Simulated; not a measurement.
# P6Na2Cs4, PBE: a self-consistent calculation at fixed positions

Program: an electronic-structure code (development build), plane waves with its own PAW datasets. The cell is a known structure type with other elements put in, then strained and with its atoms displaced. It was generated, and needn't be a real material.

## Input

Lengths are in Å, energies in eV and positions fractional. Keys for the starting density, mixing and convergence are left out.

```yaml
crystal:
  lattice:
    - [-0.020372, 0.035682, 6.812157]
    - [7.061924, -0.068718, -0.021046]
    - [3.465862, 7.667275, -3.376216]
  atoms:
    - { symbol: P, position: [0.745114, 0.503075, 0.997562] }
    - { symbol: P, position: [0.251477, 0.5048, 0.003461] }
    - { symbol: Na, position: [0.251204, 0.003461, 0.996136] }
    - { symbol: Na, position: [0.749725, 0.000581, 0.999447] }
    - { symbol: P, position: [0.590484, 0.60574, 0.187672] }
    - { symbol: P, position: [0.415226, 0.38404, 0.823796] }
    - { symbol: P, position: [0.906507, 0.787114, 0.812408] }
    - { symbol: P, position: [0.095117, 0.205274, 0.18443] }
    - { symbol: Cs, position: [0.823151, 0.411356, 0.650922] }
    - { symbol: Cs, position: [0.173737, 0.573786, 0.347099] }
    - { symbol: Cs, position: [0.677645, 0.070562, 0.35105] }
    - { symbol: Cs, position: [0.319174, 0.936361, 0.650759] }
kpoints:
  mp_grid: { grid: [3, 3, 3], shift: [0.0, 0.0, 0.5] }
magnetization:
  spin_polarized: false
scf:
  occupations: { method: fermi_dirac }
  lower_state_search: "off"
hamiltonian:
  pseudopotentials: { kind: paw }
  xc: pbe
basis:
  ecutwfc: 420
```

## Result

- Free energy: -30191.5498 eV per cell, -2515.9625 eV per atom (its zero depends on the PAW datasets)
- Energy extrapolated to zero smearing: -30191.5309 eV per cell
- Valence electrons: 84
- k-points at the start of the run: 14
- Spin: not polarised

Electrons near each atom are the smooth valence density's integral over a sphere (radii in Å: P 1.39, Na 1.40, Cs 1.40). The spheres may overlap, only waves up to 11 Å⁻¹ are summed, and the values aren't ionic charges.

| Atom | Electrons |
|---|---|
| P 1 | 4.10 |
| P 2 | 4.11 |
| Na 3 | 8.28 |
| Na 4 | 8.27 |
| P 5 | 4.26 |
| P 6 | 4.25 |
| P 7 | 4.25 |
| P 8 | 4.23 |
| Cs 9 | 6.70 |
| Cs 10 | 6.70 |
| Cs 11 | 6.70 |
| Cs 12 | 6.70 |

Long-wave Fourier components of the smooth valence density, as its integral over the cell times exp(-iG·r), in electrons:

| h k l | d, Å | Re | Im |
|---|---|---|---|
| 0 0 1 | 7.718 | 15.4 | 0.09 |
| 0 1 0 | 6.469 | 4.69 | -1.00 |
| 0 1 1 | 6.374 | 4.54 | 0.96 |
| 1 0 0 | 6.256 | -0.11 | 0.10 |
| 1 0 -1 | 6.208 | -0.28 | -0.31 |
| 1 -1 -1 | 4.917 | -0.95 | 0.01 |
| 1 1 0 | 4.888 | 0.08 | 0.02 |
| 0 1 -1 | 4.197 | 9.01 | -0.49 |
| 1 -1 0 | 4.187 | -4.64 | -0.35 |
| 1 1 -1 | 4.141 | -5.44 | -0.03 |
| 1 0 1 | 4.126 | -0.60 | -0.15 |
| 0 1 2 | 4.120 | 9.57 | -0.20 |
| 1 1 1 | 4.118 | 5.12 | 0.26 |
| 1 -1 -2 | 4.108 | 4.79 | 0.16 |

This state isn't known to be the ground state.
